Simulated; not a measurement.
# Nd2Ni4, a composed functional: a self-consistent calculation at fixed positions

Program: an electronic-structure code (development build), plane waves with its own PAW datasets. The cell is a known structure type with other elements put in, then strained and with its atoms displaced. It was generated, and needn't be a real material.

## Input

Lengths are in Å, energies in eV and positions fractional. Keys for the starting density, mixing and convergence are left out.

```yaml
crystal:
  lattice:
    - [0.017937, 3.599445, 3.76983]
    - [3.721222, 0.022653, 3.765114]
    - [3.820951, 3.694458, -0.077077]
  atoms:
    - { symbol: Nd, position: [0.983489, 0.01859, 0.981527] }
    - { symbol: Nd, position: [0.251994, 0.249085, 0.260485] }
    - { symbol: Ni, position: [0.649522, 0.602056, 0.637315] }
    - { symbol: Ni, position: [0.10659, 0.640836, 0.661193] }
    - { symbol: Ni, position: [0.631574, 0.616301, 0.145898] }
    - { symbol: Ni, position: [0.620145, 0.121272, 0.638171] }
kpoints:
  mp_grid: { grid: [4, 4, 4], shift: [0.0, 0.0, 0.5] }
magnetization:
  spin_polarized: false
scf:
  occupations: { method: fermi_dirac, width: 0.0154 }
  lower_state_search: standard
hamiltonian:
  pseudopotentials: { kind: paw }
  xc: { exchange: r2scan, correlation: pbesol }
basis:
  ecutwfc: 500
```

## Result

- Free energy: -38105.4915 eV per cell, -6350.9152 eV per atom (its zero depends on the PAW datasets)
- Energy extrapolated to zero smearing: -38105.4864 eV per cell
- Valence electrons: 100
- k-points at the start of the run: 32
- Spin: not polarised

Electrons near each atom are the smooth valence density's integral over a sphere (radii in Å: Nd 1.40, Ni 1.38). The spheres may overlap, only waves up to 11 Å⁻¹ are summed, and the values aren't ionic charges.

| Atom | Electrons |
|---|---|
| Nd 1 | 11.69 |
| Nd 2 | 11.70 |
| Ni 3 | 17.60 |
| Ni 4 | 17.59 |
| Ni 5 | 17.54 |
| Ni 6 | 17.57 |

Long-wave Fourier components of the smooth valence density, as the integral over the cell of the density times exp(-iG·r), in electrons:

| h k l | d, Å | Re | Im |
|---|---|---|---|
| 0 0 1 | 4.415 | -10.3 | 16.5 |
| 1 1 1 | 4.297 | -14.9 | -8.56 |
| 1 0 0 | 4.265 | -9.79 | 16.8 |
| 0 1 0 | 4.260 | -13.5 | 10.7 |
| 1 1 0 | 3.805 | -1.00 | -0.06 |
| 0 1 1 | 3.760 | -1.76 | 1.27 |
| 1 0 1 | 3.634 | -0.15 | 2.53 |
| 1 0 -1 | 2.703 | 11.9 | -4.82 |
| 1 1 2 | 2.655 | 10.1 | -1.16 |
| 0 1 -1 | 2.653 | 10.7 | -0.15 |
| 1 2 1 | 2.647 | 10.3 | -5.83 |
| 2 1 1 | 2.603 | 10.8 | 2.90 |
| 1 -1 0 | 2.573 | 9.97 | -6.64 |
| 1 1 -1 | 2.315 | 24.5 | -17.3 |

This state isn't known to be the ground state. Spin polarisation was switched off, and a magnetic state may lie much lower.
